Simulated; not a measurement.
# CaF2, r2SCAN: a self-consistent calculation at fixed positions

Program: an electronic-structure code (development build), plane waves with its own PAW datasets. The cell matches entry 1000043 of the Crystallography Open Database, at 1.011 times its volume per atom.

## Input

Lengths are in Å, energies in eV and positions fractional. Keys for the starting density, mixing and convergence are left out.

```yaml
crystal:
  lattice:
    - [0.0, 2.741017, 2.741017]
    - [2.741017, 0.0, 2.741017]
    - [2.741017, 2.741017, 0.0]
  atoms:
    - { symbol: Ca, position: [0.0, 0.0, 0.0] }
    - { symbol: F, position: [0.25, 0.25, 0.25] }
    - { symbol: F, position: [0.75, 0.75, 0.75] }
kpoints:
  mp_grid: { grid: [6, 6, 6], shift: [0.0, 0.0, 0.0] }
magnetization:
  spin_polarized: false
scf:
  occupations: { method: methfessel_paxton, width: 0.0291 }
  lower_state_search: "off"
hamiltonian:
  pseudopotentials: { kind: paw }
  xc: r2scan
basis:
  ecutwfc: 500
```

## Result

- Free energy: -3448.1137 eV per cell, -1149.3712 eV per atom (its zero depends on the PAW datasets)
- Energy extrapolated to zero smearing: -3448.1137 eV per cell
- Valence electrons: 24
- k-points at the start of the run: 16
- Spin: not polarised

Electrons near each atom are the smooth valence density's integral over a sphere (radii in Å: Ca 1.40, F 0.96). The spheres may overlap, only waves up to 11 Å⁻¹ are summed, and the values aren't ionic charges.

| Atom | Electrons |
|---|---|
| Ca 1 | 8.47 |
| F 2 | 6.77 |
| F 3 | 6.77 |

Long-wave Fourier components of the smooth valence density, as its integral over the cell times exp(-iG·r), in electrons:

| h k l | d, Å | Re | Im |
|---|---|---|---|
| 0 0 1 | 3.165 | 5.89 | 0.00 |
| 0 1 0 | 3.165 | 5.89 | 0.00 |
| 1 0 0 | 3.165 | 5.89 | 0.00 |
| 1 1 1 | 3.165 | 5.89 | 0.00 |
| 0 1 1 | 2.741 | -5.38 | 0.00 |
| 1 0 1 | 2.741 | -5.38 | 0.00 |
| 1 1 0 | 2.741 | -5.38 | 0.00 |
| 0 1 -1 | 1.938 | 11.2 | 0.00 |
| 1 0 -1 | 1.938 | 11.2 | 0.00 |
| 1 1 2 | 1.938 | 11.2 | 0.00 |
| 1 2 1 | 1.938 | 11.2 | 0.00 |
| 1 -1 0 | 1.938 | 11.2 | 0.00 |
| 2 1 1 | 1.938 | 11.2 | 0.00 |
| 0 1 2 | 1.653 | 2.53 | 0.00 |

This state isn't known to be the ground state.
